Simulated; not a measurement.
# Ba4H4Si4Bi4B, r2SCAN: a self-consistent calculation at fixed positions

Program: an electronic-structure code (development build), plane waves with its own PAW datasets. The cell is a crystal's, with a point defect. It was generated, and needn't be a real material.

## Input

Lengths are in Å, energies in eV and positions fractional. Keys for the starting density, mixing and convergence are left out.

```yaml
crystal:
  lattice:
    - [8.732172, -0.084411, -0.042177]
    - [-4.439188, 8.222892, -0.182554]
    - [-0.025838, -0.144053, 5.659843]
  atoms:
    - { symbol: Ba, position: [0.992138, 0.993031, 0.013759] }
    - { symbol: Ba, position: [0.999775, 0.506967, 0.99398] }
    - { symbol: Ba, position: [0.502736, 0.999551, 0.004882] }
    - { symbol: Ba, position: [0.49066, 0.490909, 0.011662] }
    - { symbol: H, position: [0.328636, 0.15283, 0.891469] }
    - { symbol: H, position: [0.33659, 0.666351, 0.874266] }
    - { symbol: H, position: [0.836749, 0.167826, 0.878703] }
    - { symbol: H, position: [0.835371, 0.670512, 0.883495] }
    - { symbol: Si, position: [0.167783, 0.327692, 0.434847] }
    - { symbol: Si, position: [0.159206, 0.832059, 0.448799] }
    - { symbol: Si, position: [0.666361, 0.335767, 0.464965] }
    - { symbol: Si, position: [0.666599, 0.836984, 0.448886] }
    - { symbol: Bi, position: [0.329317, 0.171271, 0.527901] }
    - { symbol: Bi, position: [0.344117, 0.671645, 0.535476] }
    - { symbol: Bi, position: [0.831383, 0.164307, 0.537594] }
    - { symbol: Bi, position: [0.8192, 0.669408, 0.537409] }
    - { symbol: B, position: [0.087354, 0.620246, 0.481034] }
kpoints:
  mp_grid: { grid: [3, 3, 3], shift: [0.0, 0.5, 0.5] }
magnetization:
  spin_polarized: false
scf:
  occupations: { method: gaussian, width: 0.0434 }
  lower_state_search: "off"
hamiltonian:
  pseudopotentials: { kind: paw }
  xc: r2scan
total_charge: -1
basis:
  ecutwfc: 500
```

## Result

- Free energy: -76265.1685 eV per cell, -4486.1864 eV per atom (its zero depends on the PAW datasets)
- Energy extrapolated to zero smearing: -76265.1619 eV per cell
- Valence electrons: 124
- k-points at the start of the run: 14
- Spin: not polarised

Electrons near each atom are the smooth valence density's integral over a sphere (radii in Å: Ba 1.40, H 0.66, Si 1.40, Bi 1.40, B 1.15). The spheres may overlap, only waves up to 11 Å⁻¹ are summed, and the values aren't ionic charges.

| Atom | Electrons |
|---|---|
| Ba 1 | 7.38 |
| Ba 2 | 7.41 |
| Ba 3 | 7.37 |
| Ba 4 | 7.37 |
| H 5 | 0.65 |
| H 6 | 0.68 |
| H 7 | 0.67 |
| H 8 | 0.66 |
| Si 9 | 3.27 |
| Si 10 | 3.72 |
| Si 11 | 3.24 |
| Si 12 | 3.39 |
| Bi 13 | 13.05 |
| Bi 14 | 13.23 |
| Bi 15 | 13.04 |
| Bi 16 | 13.06 |
| B 17 | 3.13 |

Long-wave Fourier components of the smooth valence density, as its integral over the cell times exp(-iG·r), in electrons:

| h k l | d, Å | Re | Im |
|---|---|---|---|
| 0 1 0 | 8.172 | -1.45 | 2.38 |
| 1 -1 0 | 7.762 | -0.21 | 0.53 |
| 1 0 0 | 7.641 | 0.89 | -0.39 |
| 0 0 1 | 5.654 | -30.3 | 7.85 |
| 0 1 -1 | 4.763 | 1.69 | -0.94 |
| 1 -2 0 | 4.662 | 1.49 | 2.44 |
| 1 0 -1 | 4.617 | 0.94 | 0.47 |
| 1 -1 1 | 4.603 | -0.26 | -1.50 |
| 1 1 0 | 4.583 | -0.84 | 2.22 |
| 0 1 1 | 4.544 | 0.95 | -1.96 |
| 1 -1 -1 | 4.538 | 0.73 | 0.29 |
| 1 0 1 | 4.476 | -1.80 | 0.30 |
| 2 -1 0 | 4.365 | -2.44 | -0.13 |
| 0 2 0 | 4.086 | -6.33 | -32.4 |

This state isn't known to be the ground state.
